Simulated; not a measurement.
# NaZn4Ge3, a composed functional: a self-consistent calculation at fixed positions

Program: an electronic-structure code (development build), plane waves with its own PAW datasets. The cell is a known structure type with other elements put in, then strained and with its atoms displaced. It was generated, and needn't be a real material.

## Input

Lengths are in Å, energies in eV and positions fractional. Keys for the starting density, mixing and convergence are left out.

```yaml
crystal:
  lattice:
    - [2.006908, 3.490934, -0.016621]
    - [-2.034592, 3.506917, -0.011839]
    - [-0.003335, -2.375784, 10.545413]
  atoms:
    - { symbol: Na, position: [0.482368, 0.536455, 0.506612] }
    - { symbol: Zn, position: [0.10207, 0.119019, 0.27133] }
    - { symbol: Zn, position: [0.927789, 0.884984, 0.729935] }
    - { symbol: Zn, position: [0.272273, 0.315479, 0.90587] }
    - { symbol: Zn, position: [0.691558, 0.662837, 0.10341] }
    - { symbol: Ge, position: [0.227334, 0.208767, 0.690914] }
    - { symbol: Ge, position: [0.744594, 0.77019, 0.321318] }
    - { symbol: Ge, position: [5.4e-05, 0.980088, 0.017561] }
kpoints:
  mp_grid: { grid: [5, 5, 2], shift: [0.5, 0.5, 0.5] }
magnetization:
  spin_polarized: false
scf:
  occupations: { method: fermi_dirac, width: 0.0328 }
  lower_state_search: "off"
hamiltonian:
  pseudopotentials: { kind: paw }
  xc: { exchange: rpw86, correlation: lyp }
basis:
  ecutwfc: 420
```

## Result

- Free energy: -27868.7132 eV per cell, -3483.5892 eV per atom (its zero depends on the PAW datasets)
- Energy extrapolated to zero smearing: -27868.7073 eV per cell
- Valence electrons: 99
- k-points at the start of the run: 25
- Spin: not polarised

Electrons near each atom are the smooth valence density's integral over a sphere (radii in Å: Na 1.40, Zn 1.40, Ge 1.40). The spheres may overlap, only waves up to 11 Å⁻¹ are summed, and the values aren't ionic charges.

| Atom | Electrons |
|---|---|
| Na 1 | 8.31 |
| Zn 2 | 11.60 |
| Zn 3 | 11.49 |
| Zn 4 | 11.42 |
| Zn 5 | 11.53 |
| Ge 6 | 13.27 |
| Ge 7 | 13.24 |
| Ge 8 | 13.14 |

Long-wave Fourier components of the smooth valence density, as its integral over the cell times exp(-iG·r), in electrons:

| h k l | d, Å | Re | Im |
|---|---|---|---|
| 0 0 1 | 10.536 | 9.80 | -1.24 |
| 0 0 2 | 5.268 | -10.4 | -2.29 |
| 0 0 3 | 3.512 | 24.6 | -4.49 |
| 0 1 0 | 3.490 | 12.7 | 2.43 |
| 1 1 -1 | 3.481 | 19.3 | 1.12 |
| 1 0 0 | 3.464 | 15.5 | -2.67 |
| 0 1 -1 | 3.430 | -9.06 | -2.65 |
| 1 0 -1 | 3.410 | -8.59 | -2.87 |
| 1 1 0 | 3.410 | -10.9 | -5.62 |
| 1 1 -2 | 3.209 | 30.4 | 9.60 |
| 0 1 1 | 3.207 | 22.4 | -0.90 |
| 1 0 1 | 3.183 | 30.1 | 1.87 |
| 0 1 -2 | 3.072 | -17.9 | 3.93 |
| 1 0 -2 | 3.062 | -16.6 | 1.61 |

This state isn't known to be the ground state.
